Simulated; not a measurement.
# Ru2Bi4, a composed functional: a self-consistent calculation at fixed positions

Program: an electronic-structure code (development build), plane waves with its own PAW datasets. The cell is a known structure type with other elements put in, then strained and with its atoms displaced. It was generated, and needn't be a real material.

## Input

Lengths are in Å, energies in eV and positions fractional. Keys for the starting density, mixing and convergence are left out.

```yaml
crystal:
  lattice:
    - [6.271675, 0.018532, -0.124248]
    - [0.020783, 7.009663, 0.139282]
    - [-0.066369, 0.06634, 3.334155]
  atoms:
    - { symbol: Ru, position: [0.024681, 0.034108, 0.942933], spin: 2.0 }
    - { symbol: Ru, position: [0.515014, 0.590108, 0.455013], spin: -2.0 }
    - { symbol: Bi, position: [0.181072, 0.376075, 0.964095] }
    - { symbol: Bi, position: [0.766456, 0.660501, 0.022501] }
    - { symbol: Bi, position: [0.679787, 0.144833, 0.435273] }
    - { symbol: Bi, position: [0.346928, 0.872442, 0.458419] }
kpoints:
  mp_grid: { grid: [3, 3, 5], shift: [0, 0, 0] }
magnetization:
  spin_polarized: true
scf:
  occupations: { method: fermi_dirac, width: 0.025 }
hamiltonian:
  pseudopotentials: { kind: paw }
  xc: { exchange: pbe, correlation: pbe, exx: { coeff: 0.224 } }
basis:
  ecutwfc: 420
```

## Result

- Free energy: -61343.3680 eV per cell, -10223.8947 eV per atom (its zero depends on the PAW datasets)
- Energy extrapolated to zero smearing: -61343.3680 eV per cell
- Valence electrons: 92
- k-points at the start of the run: 23
- Spin: collinear
- Total spin moment of the cell: about 0.1 μB

Electrons near each atom are the smooth valence density's integral over a sphere (radii in Å: Ru 1.40, Bi 1.40). The spheres may overlap, only waves up to 11 Å⁻¹ are summed, and the values aren't ionic charges. The spin moments are the program's own, from other spheres that don't overlap.

| Atom | Electrons | Spin moment, μB |
|---|---|---|
| Ru 1 | 15.05 | -0.06 |
| Ru 2 | 15.96 | 0.17 |
| Bi 3 | 12.82 | 0.00 |
| Bi 4 | 13.28 | 0.00 |
| Bi 5 | 12.88 | 0.00 |
| Bi 6 | 13.22 | 0.00 |

Long-wave Fourier components of the smooth valence density, as its integral over the cell times exp(-iG·r), in electrons:

| h k l | d, Å | Re | Im |
|---|---|---|---|
| 0 1 0 | 7.005 | 2.77 | 5.67 |
| 1 0 0 | 6.268 | -6.09 | 1.34 |
| 1 1 0 | 4.688 | 8.96 | -14.7 |
| 1 -1 0 | 4.655 | 15.1 | 10.8 |
| 0 2 0 | 3.503 | 8.14 | -13.6 |
| 0 0 1 | 3.330 | 0.35 | -4.27 |
| 2 0 0 | 3.134 | -1.94 | -8.23 |
| 1 2 0 | 3.067 | 33.7 | 0.13 |
| 0 1 1 | 3.055 | 0.70 | -4.01 |
| 1 -2 0 | 3.048 | -22.8 | -12.4 |
| 1 0 -1 | 2.991 | 25.2 | -11.1 |
| 0 1 -1 | 2.962 | -5.92 | -7.10 |
| 1 0 1 | 2.893 | 33.3 | 7.11 |
| 2 1 0 | 2.868 | -11.1 | 5.55 |

This state isn't known to be the ground state.
